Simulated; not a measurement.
# Tl2CdGaZr4, PBE: a self-consistent calculation at fixed positions

Program: an electronic-structure code (development build), plane waves with its own PAW datasets. The cell is a known structure type with other elements put in, then strained and with its atoms displaced. It was generated, and needn't be a real material.

## Input

Lengths are in Å, energies in eV and positions fractional. Keys for the starting density, mixing and convergence are left out.

```yaml
crystal:
  lattice:
    - [-3.616502, 3.90265, 3.183787]
    - [3.701643, -3.825381, 3.193112]
    - [3.751878, 3.960758, -3.092272]
  atoms:
    - { symbol: Tl, position: [0.532417, 0.015631, 0.531514] }
    - { symbol: Tl, position: [0.99164, 0.485145, 0.467854] }
    - { symbol: Cd, position: [0.503668, 0.501031, 0.000318] }
    - { symbol: Ga, position: [0.006499, 0.009473, 0.009522] }
    - { symbol: Zr, position: [0.958905, 0.951055, 0.353247] }
    - { symbol: Zr, position: [0.047069, 0.401189, 0.986816] }
    - { symbol: Zr, position: [0.593347, 0.587496, 0.636683] }
    - { symbol: Zr, position: [0.400338, 0.05481, 0.992305] }
kpoints:
  mp_grid: { grid: [4, 4, 3], shift: [0.5, 0.5, 0.0] }
magnetization:
  spin_polarized: false
scf:
  occupations: { method: fermi_dirac }
  lower_state_search: "off"
hamiltonian:
  pseudopotentials: { kind: paw }
  xc: pbe
basis:
  ecutwfc: 420
```

## Result

- Free energy: -51657.2407 eV per cell, -6457.1551 eV per atom (its zero depends on the PAW datasets)
- Energy extrapolated to zero smearing: -51657.1337 eV per cell
- Valence electrons: 107
- k-points at the start of the run: 24
- Spin: not polarised

Electrons near each atom are the smooth valence density's integral over a sphere (radii in Å: Tl 1.40, Cd 1.40, Ga 1.40, Zr 1.40). The spheres may overlap, only waves up to 11 Å⁻¹ are summed, and the values aren't ionic charges.

| Atom | Electrons |
|---|---|
| Tl 1 | 11.42 |
| Tl 2 | 11.40 |
| Cd 3 | 19.26 |
| Ga 4 | 12.83 |
| Zr 5 | 10.04 |
| Zr 6 | 10.06 |
| Zr 7 | 9.97 |
| Zr 8 | 10.06 |

Long-wave Fourier components of the smooth valence density, as its integral over the cell times exp(-iG·r), in electrons:

| h k l | d, Å | Re | Im |
|---|---|---|---|
| 0 0 1 | 5.503 | 15.3 | 0.10 |
| 1 -1 0 | 5.314 | 15.7 | 0.35 |
| 1 0 0 | 5.007 | -3.09 | 1.87 |
| 0 1 0 | 4.907 | -3.77 | -3.34 |
| 0 1 -1 | 4.895 | -4.02 | -2.14 |
| 1 0 -1 | 4.781 | -3.27 | 1.70 |
| 1 -1 1 | 3.929 | 24.3 | -2.69 |
| 1 -1 -1 | 3.724 | 24.6 | 0.34 |
| 1 1 -1 | 3.187 | 14.2 | -1.01 |
| 1 0 1 | 3.130 | -5.24 | -22.2 |
| 0 1 1 | 3.051 | -4.31 | -14.1 |
| 0 1 -2 | 3.043 | -6.48 | -11.8 |
| 2 -1 0 | 3.028 | -5.93 | 14.3 |
| 1 -2 1 | 3.008 | -4.45 | -18.3 |

This state isn't known to be the ground state.
